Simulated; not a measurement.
# Ba2O6NaNi, PBEsol: a self-consistent calculation at fixed positions

Program: an electronic-structure code (development build), plane waves with its own PAW datasets. The cell is a known structure type with other elements put in, then strained and with its atoms displaced. It was generated, and needn't be a real material.

## Input

Lengths are in Å, energies in eV and positions fractional. Keys for the starting density, mixing and convergence are left out.

```yaml
crystal:
  lattice:
    - [-0.001933, 4.051099, 4.051296]
    - [4.044715, 0.001982, 4.04738]
    - [4.04966, 4.052128, -0.002963]
  atoms:
    - { symbol: Ba, position: [0.248301, 0.244454, 0.248198] }
    - { symbol: Ba, position: [0.728624, 0.751011, 0.76677] }
    - { symbol: O, position: [0.788527, 0.256372, 0.183831] }
    - { symbol: O, position: [0.17874, 0.824966, 0.239497] }
    - { symbol: O, position: [0.236233, 0.757573, 0.760688] }
    - { symbol: O, position: [0.818238, 0.177403, 0.764744] }
    - { symbol: O, position: [0.219727, 0.240327, 0.769159] }
    - { symbol: O, position: [0.782913, 0.757197, 0.223895] }
    - { symbol: Na, position: [0.518276, 0.490683, 0.492038] }
    - { symbol: Ni, position: [0.020891, 0.997757, 0.021065] }
kpoints:
  mp_grid: { grid: [4, 4, 4], shift: [0.0, 0.5, 0.0] }
magnetization:
  spin_polarized: false
scf:
  occupations: { method: fermi_dirac, width: 0.0991 }
  lower_state_search: "off"
hamiltonian:
  pseudopotentials: { kind: paw }
  xc: pbesol
basis:
  ecutwfc: 420
```

## Result

- Free energy: -22369.3560 eV per cell, -2236.9356 eV per atom (its zero depends on the PAW datasets)
- Energy extrapolated to zero smearing: -22369.1379 eV per cell
- Valence electrons: 83
- k-points at the start of the run: 32
- Spin: not polarised

Electrons near each atom are the smooth valence density's integral over a sphere (radii in Å: Ba 1.40, O 0.95, Na 1.40, Ni 1.38). The spheres may overlap, only waves up to 11 Å⁻¹ are summed, and the values aren't ionic charges.

| Atom | Electrons |
|---|---|
| Ba 1 | 7.40 |
| Ba 2 | 7.40 |
| O 3 | 5.61 |
| O 4 | 5.80 |
| O 5 | 5.46 |
| O 6 | 5.49 |
| O 7 | 5.55 |
| O 8 | 5.49 |
| Na 9 | 8.73 |
| Ni 10 | 20.26 |

Long-wave Fourier components of the smooth valence density, as its integral over the cell times exp(-iG·r), in electrons:

| h k l | d, Å | Re | Im |
|---|---|---|---|
| 0 0 1 | 4.680 | 13.3 | -1.97 |
| 1 0 0 | 4.678 | 15.4 | -1.27 |
| 1 1 1 | 4.675 | 9.75 | -3.69 |
| 0 1 0 | 4.672 | 13.5 | -0.28 |
| 1 1 0 | 4.051 | 21.9 | -4.30 |
| 1 0 1 | 4.051 | 22.8 | -3.49 |
| 0 1 1 | 4.048 | 21.4 | -1.82 |
| 1 0 -1 | 2.866 | 17.9 | 2.12 |
| 2 1 1 | 2.865 | 17.5 | -5.27 |
| 1 1 2 | 2.864 | 17.0 | -5.92 |
| 0 1 -1 | 2.864 | 18.0 | 0.62 |
| 1 -1 0 | 2.862 | 20.1 | -2.60 |
| 1 2 1 | 2.861 | 16.2 | -2.85 |
| 1 1 -1 | 2.444 | 6.15 | 0.09 |

This state isn't known to be the ground state.
